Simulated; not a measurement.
# CrTlS2, HSE06: a self-consistent calculation at fixed positions

Program: an electronic-structure code (development build), plane waves with its own PAW datasets. The cell is a known structure type with other elements put in, at an estimated volume. It was generated, and needn't be a real material.

## Input

Lengths are in Å, energies in eV and positions fractional. Keys for the starting density, mixing and convergence are left out.

```yaml
crystal:
  lattice:
    - [1.744174, 3.020996, 0.0]
    - [-1.744174, 3.020996, 0.0]
    - [0.0, 0.0, 6.517326]
  atoms:
    - { symbol: Cr, position: [0.0, 0.0, 0.0], spin: 3.0 }
    - { symbol: Tl, position: [0.0, 0.0, 0.5], spin: 0.0 }
    - { symbol: S, position: [0.3333, 0.3334, 0.245], spin: 0.0 }
    - { symbol: S, position: [0.6667, 0.6666, 0.755], spin: 0.0 }
kpoints:
  mp_grid: { grid: [4, 4, 2], shift: [0, 0, 0] }
magnetization:
  spin_polarized: true
scf:
  occupations: { method: fermi_dirac }
hamiltonian:
  pseudopotentials: { kind: paw }
  xc: hse06
basis:
  ecutwfc: 420
```

## Result

The hybrid ran on the mesh above. Its free energy and density were then corrected to a 6×6×3 mesh, by adding the change that a PBE run showed between the two meshes.

- Free energy: -16629.7270 eV per cell, -4157.4318 eV per atom (its zero depends on the PAW datasets)
- Valence electrons: 39
- k-points at the start of the run: 14
- Spin: collinear
- Total spin moment of the cell: about 4.1 μB

Electrons near each atom are the smooth valence density's integral over a sphere (radii in Å: Cr 1.40, Tl 1.40, S 1.32). The spheres may overlap, only waves up to 11 Å⁻¹ are summed, and the values aren't ionic charges. The spin moments are the program's own, from other spheres that don't overlap.

| Atom | Electrons | Spin moment, μB |
|---|---|---|
| Cr 1 | 13.05 | 3.52 |
| Tl 2 | 11.52 | 0.04 |
| S 3 | 5.53 | -0.02 |
| S 4 | 5.53 | -0.02 |

Long-wave Fourier components of the smooth valence density, as its integral over the cell times exp(-iG·r), in electrons:

| h k l | d, Å | Re | Im |
|---|---|---|---|
| 0 0 1 | 6.517 | 1.84 | 0.00 |
| 0 0 2 | 3.259 | 11.3 | 0.00 |
| 0 1 0 | 3.021 | 13.7 | 0.00 |
| 1 0 0 | 3.021 | 13.7 | 0.00 |
| 1 1 0 | 3.021 | 13.7 | 0.00 |
| 0 1 1 | 2.741 | -1.36 | 0.00 |
| 0 1 -1 | 2.741 | 6.41 | 0.00 |
| 1 0 1 | 2.741 | -1.37 | 0.00 |
| 1 0 -1 | 2.741 | 6.32 | 0.00 |
| 1 1 1 | 2.741 | 6.32 | 0.00 |
| 1 1 -1 | 2.741 | -1.37 | 0.00 |
| 0 1 2 | 2.215 | 13.2 | 0.00 |
| 0 1 -2 | 2.215 | 13.5 | 0.00 |
| 1 0 2 | 2.215 | 13.2 | 0.00 |

This state isn't known to be the ground state. A hybrid can settle in a wrong state on a partly filled d or f shell, so these values are doubtful.
